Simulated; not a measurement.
# Co2Nb2O8, PBE: a self-consistent calculation at fixed positions

Program: an electronic-structure code (development build), plane waves with its own PAW datasets. The cell matches entry 2002264 of the Crystallography Open Database, at 1.032 times its volume per atom.

## Input

Lengths are in Å, energies in eV and positions fractional. Keys for the starting density, mixing and convergence are left out.

```yaml
crystal:
  lattice:
    - [0.0, 3.788842, 0.0]
    - [6.12895, -1.894421, 0.0]
    - [1.989956, 0.0, -6.273147]
  atoms:
    - { symbol: Co, position: [0.1947, 0.3894, 0.1998] }
    - { symbol: Co, position: [0.8053, 0.6106, 0.8002] }
    - { symbol: Nb, position: [0.1026, 0.2052, 0.7678] }
    - { symbol: Nb, position: [0.8974, 0.7948, 0.2322] }
    - { symbol: O, position: [0.263, 0.526, 0.857] }
    - { symbol: O, position: [0.737, 0.474, 0.143] }
    - { symbol: O, position: [0.36, 0.72, 0.202] }
    - { symbol: O, position: [0.64, 0.28, 0.798] }
    - { symbol: O, position: [0.059, 0.118, 0.133] }
    - { symbol: O, position: [0.941, 0.882, 0.867] }
    - { symbol: O, position: [0.137, 0.274, 0.488] }
    - { symbol: O, position: [0.863, 0.726, 0.512] }
kpoints:
  mp_grid: { grid: [5, 3, 3], shift: [0.0, 0.0, 0.5] }
magnetization:
  spin_polarized: false
scf:
  occupations: { method: fermi_dirac }
  lower_state_search: "off"
hamiltonian:
  pseudopotentials: { kind: paw }
  xc: pbe
basis:
  ecutwfc: 420
```

## Result

- Free energy: -23899.2296 eV per cell, -1991.6025 eV per atom (its zero depends on the PAW datasets)
- Energy extrapolated to zero smearing: -23899.1944 eV per cell
- Valence electrons: 108
- k-points at the start of the run: 23
- Spin: not polarised

Electrons near each atom are the smooth valence density's integral over a sphere (radii in Å: Co 1.39, Nb 1.40, O 0.95). The spheres may overlap, only waves up to 11 Å⁻¹ are summed, and the values aren't ionic charges.

| Atom | Electrons |
|---|---|
| Co 1 | 17.53 |
| Co 2 | 17.53 |
| Nb 3 | 12.32 |
| Nb 4 | 12.32 |
| O 5 | 5.63 |
| O 6 | 5.63 |
| O 7 | 5.79 |
| O 8 | 5.79 |
| O 9 | 5.77 |
| O 10 | 5.77 |
| O 11 | 5.81 |
| O 12 | 5.81 |

Long-wave Fourier components of the smooth valence density, as its integral over the cell times exp(-iG·r), in electrons:

| h k l | d, Å | Re | Im |
|---|---|---|---|
| 0 0 1 | 6.273 | 18.7 | 0.00 |
| 0 1 0 | 5.842 | -24.3 | 0.00 |
| 0 1 1 | 5.116 | -3.60 | 0.00 |
| 0 1 -1 | 3.747 | -7.44 | 0.00 |
| 1 0 0 | 3.604 | 30.2 | 0.00 |
| 1 -1 0 | 3.604 | 30.2 | 0.00 |
| 1 0 1 | 3.259 | -15.6 | 0.00 |
| 1 -1 -1 | 3.259 | -15.6 | 0.00 |
| 0 1 2 | 3.195 | 5.58 | 0.00 |
| 0 0 2 | 3.137 | -35.4 | 0.00 |
| 0 2 1 | 3.021 | 35.0 | 0.00 |
| 1 0 -1 | 3.006 | 18.2 | 0.00 |
| 1 -1 1 | 3.006 | 18.2 | 0.00 |
| 0 2 0 | 2.921 | -14.2 | 0.00 |

This state isn't known to be the ground state.
